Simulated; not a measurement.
# N8Al2LuGe2, r2SCAN: a self-consistent calculation at fixed positions

Program: an electronic-structure code (development build), plane waves with its own PAW datasets. The cell is a stack of two films. It was generated, and needn't be a real material.

## Input

Lengths are in Å, energies in eV and positions fractional. Keys for the starting density, mixing and convergence are left out.

```yaml
crystal:
  lattice:
    - [6.582936, 0.004662, 0.007467]
    - [-0.002896, -4.0979, -0.003782]
    - [0.01267, 0.010334, 11.186535]
  atoms:
    - { symbol: "N", position: [0.885122, 0.658411, 0.102109] }
    - { symbol: "N", position: [0.889777, 0.170148, 0.412019] }
    - { symbol: "N", position: [0.393755, 0.164144, 0.210479] }
    - { symbol: "N", position: [0.39386, 0.669998, 0.510993] }
    - { symbol: "N", position: [0.71771, 0.668991, 0.104313] }
    - { symbol: "N", position: [0.711618, 0.167465, 0.409645] }
    - { symbol: "N", position: [0.204922, 0.163356, 0.199768] }
    - { symbol: "N", position: [0.207706, 0.664817, 0.515341] }
    - { symbol: Al, position: [0.652378, 0.869028, 0.706817] }
    - { symbol: Al, position: [0.365843, 0.374538, 0.819735] }
    - { symbol: Lu, position: [0.006301, 0.861986, 0.927668] }
    - { symbol: Ge, position: [0.264133, 0.880569, 0.713754] }
    - { symbol: Ge, position: [0.762837, 0.375371, 0.827095] }
kpoints:
  mp_grid: { grid: [3, 5, 2], shift: [0.0, 0.5, 0.5] }
magnetization:
  spin_polarized: false
scf:
  occupations: { method: cold, width: 0.0556 }
  lower_state_search: "off"
hamiltonian:
  pseudopotentials: { kind: paw }
  xc: r2scan
basis:
  ecutwfc: 500
```

## Result

- Free energy: -27503.2045 eV per cell, -2115.6311 eV per atom (its zero depends on the PAW datasets)
- Energy extrapolated to zero smearing: -27503.2038 eV per cell
- Valence electrons: 99
- k-points at the start of the run: 15
- Spin: not polarised

Electrons near each atom are the smooth valence density's integral over a sphere (radii in Å: N 1.02, Al 1.40, Lu 1.40, Ge 1.40). The spheres may overlap, only waves up to 11 Å⁻¹ are summed, and the values aren't ionic charges.

| Atom | Electrons |
|---|---|
| N 1 | 5.65 |
| N 2 | 5.26 |
| N 3 | 5.02 |
| N 4 | 5.14 |
| N 5 | 5.53 |
| N 6 | 5.27 |
| N 7 | 5.04 |
| N 8 | 5.13 |
| Al 9 | 1.93 |
| Al 10 | 2.07 |
| Lu 11 | 22.79 |
| Ge 12 | 13.03 |
| Ge 13 | 13.10 |

Long-wave Fourier components of the smooth valence density, as its integral over the cell times exp(-iG·r), in electrons:

| h k l | d, Å | Re | Im |
|---|---|---|---|
| 0 0 1 | 11.187 | 17.8 | 21.3 |
| 1 0 0 | 6.583 | 20.0 | -0.44 |
| 1 0 1 | 5.679 | 25.1 | 18.3 |
| 1 0 -1 | 5.668 | 18.5 | 4.73 |
| 0 0 2 | 5.593 | -0.23 | 16.1 |
| 1 0 2 | 4.267 | -1.23 | 24.2 |
| 1 0 -2 | 4.258 | 31.7 | -11.1 |
| 0 1 0 | 4.098 | 12.8 | 14.7 |
| 0 1 -1 | 3.850 | 17.2 | 7.18 |
| 0 1 1 | 3.845 | -9.38 | 12.6 |
| 0 0 3 | 3.729 | -15.2 | 0.40 |
| 1 -1 0 | 3.481 | -3.78 | -27.7 |
| 1 1 0 | 3.477 | 24.6 | -2.27 |
| 1 -1 1 | 3.326 | 33.1 | -40.1 |

This state isn't known to be the ground state.
